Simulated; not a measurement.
# Mn2Cr2P10, r2SCAN: a self-consistent calculation at fixed positions

Program: an electronic-structure code (development build), plane waves with its own PAW datasets. The cell is a known structure type with other elements put in, at an estimated volume. It was generated, and needn't be a real material.

## Input

Lengths are in Å, energies in eV and positions fractional. Keys for the starting density, mixing and convergence are left out.

```yaml
crystal:
  lattice:
    - [4.832335, 3.540673, 0.0]
    - [4.832335, -3.540673, 0.0]
    - [3.571571, 0.0, -7.501431]
  atoms:
    - { symbol: Mn, position: [0.5333, 0.4667, 0.75] }
    - { symbol: Mn, position: [0.4667, 0.5333, 0.25] }
    - { symbol: Cr, position: [0.0, 0.0, 0.0] }
    - { symbol: Cr, position: [0.0, 0.0, 0.5] }
    - { symbol: P, position: [0.9203, 0.0797, 0.75] }
    - { symbol: P, position: [0.0797, 0.9203, 0.25] }
    - { symbol: P, position: [0.718, 0.313, 0.0334] }
    - { symbol: P, position: [0.687, 0.282, 0.4666] }
    - { symbol: P, position: [0.282, 0.687, 0.9666] }
    - { symbol: P, position: [0.313, 0.718, 0.5334] }
    - { symbol: P, position: [0.7273, 0.7933, 0.1235] }
    - { symbol: P, position: [0.2067, 0.2727, 0.3765] }
    - { symbol: P, position: [0.2727, 0.2067, 0.8765] }
    - { symbol: P, position: [0.7933, 0.7273, 0.6235] }
kpoints:
  mp_grid: { grid: [4, 4, 3], shift: [0.0, 0.0, 0.0] }
magnetization:
  spin_polarized: false
scf:
  occupations: { method: methfessel_paxton, width: 0.27 }
  lower_state_search: "off"
hamiltonian:
  pseudopotentials: { kind: paw }
  xc: r2scan
basis:
  ecutwfc: 500
```

## Result

- Free energy: -22156.4886 eV per cell, -1582.6063 eV per atom (its zero depends on the PAW datasets)
- Energy extrapolated to zero smearing: -22156.4927 eV per cell
- Valence electrons: 108
- k-points at the start of the run: 17
- Spin: not polarised

Electrons near each atom are the smooth valence density's integral over a sphere (radii in Å: Mn 1.40, Cr 1.40, P 1.39). The spheres may overlap, only waves up to 11 Å⁻¹ are summed, and the values aren't ionic charges.

| Atom | Electrons |
|---|---|
| Mn 1 | 14.78 |
| Mn 2 | 14.78 |
| Cr 3 | 15.10 |
| Cr 4 | 15.10 |
| P 5 | 4.63 |
| P 6 | 4.63 |
| P 7 | 4.44 |
| P 8 | 4.44 |
| P 9 | 4.44 |
| P 10 | 4.44 |
| P 11 | 4.49 |
| P 12 | 4.49 |
| P 13 | 4.49 |
| P 14 | 4.49 |

Long-wave Fourier components of the smooth valence density, as its integral over the cell times exp(-iG·r), in electrons:

| h k l | d, Å | Re | Im |
|---|---|---|---|
| 0 1 0 | 5.499 | 1.61 | 0.00 |
| 1 0 0 | 5.499 | 1.61 | 0.00 |
| 0 1 1 | 5.149 | 6.66 | 0.00 |
| 1 0 1 | 5.149 | -6.66 | 0.00 |
| 1 1 0 | 4.363 | 53.8 | 0.00 |
| 0 1 -1 | 3.954 | -4.70 | 0.00 |
| 1 0 -1 | 3.954 | 4.70 | 0.00 |
| 1 1 2 | 3.751 | 2.40 | 0.00 |
| 0 0 2 | 3.751 | 2.44 | 0.00 |
| 0 1 2 | 3.583 | 46.2 | 0.00 |
| 1 0 2 | 3.583 | 46.2 | 0.00 |
| 1 -1 0 | 3.541 | 45.1 | 0.00 |
| 1 -1 1 | 3.202 | 6.81 | 0.00 |
| 1 -1 -1 | 3.202 | -6.81 | 0.00 |

This state isn't known to be the ground state.
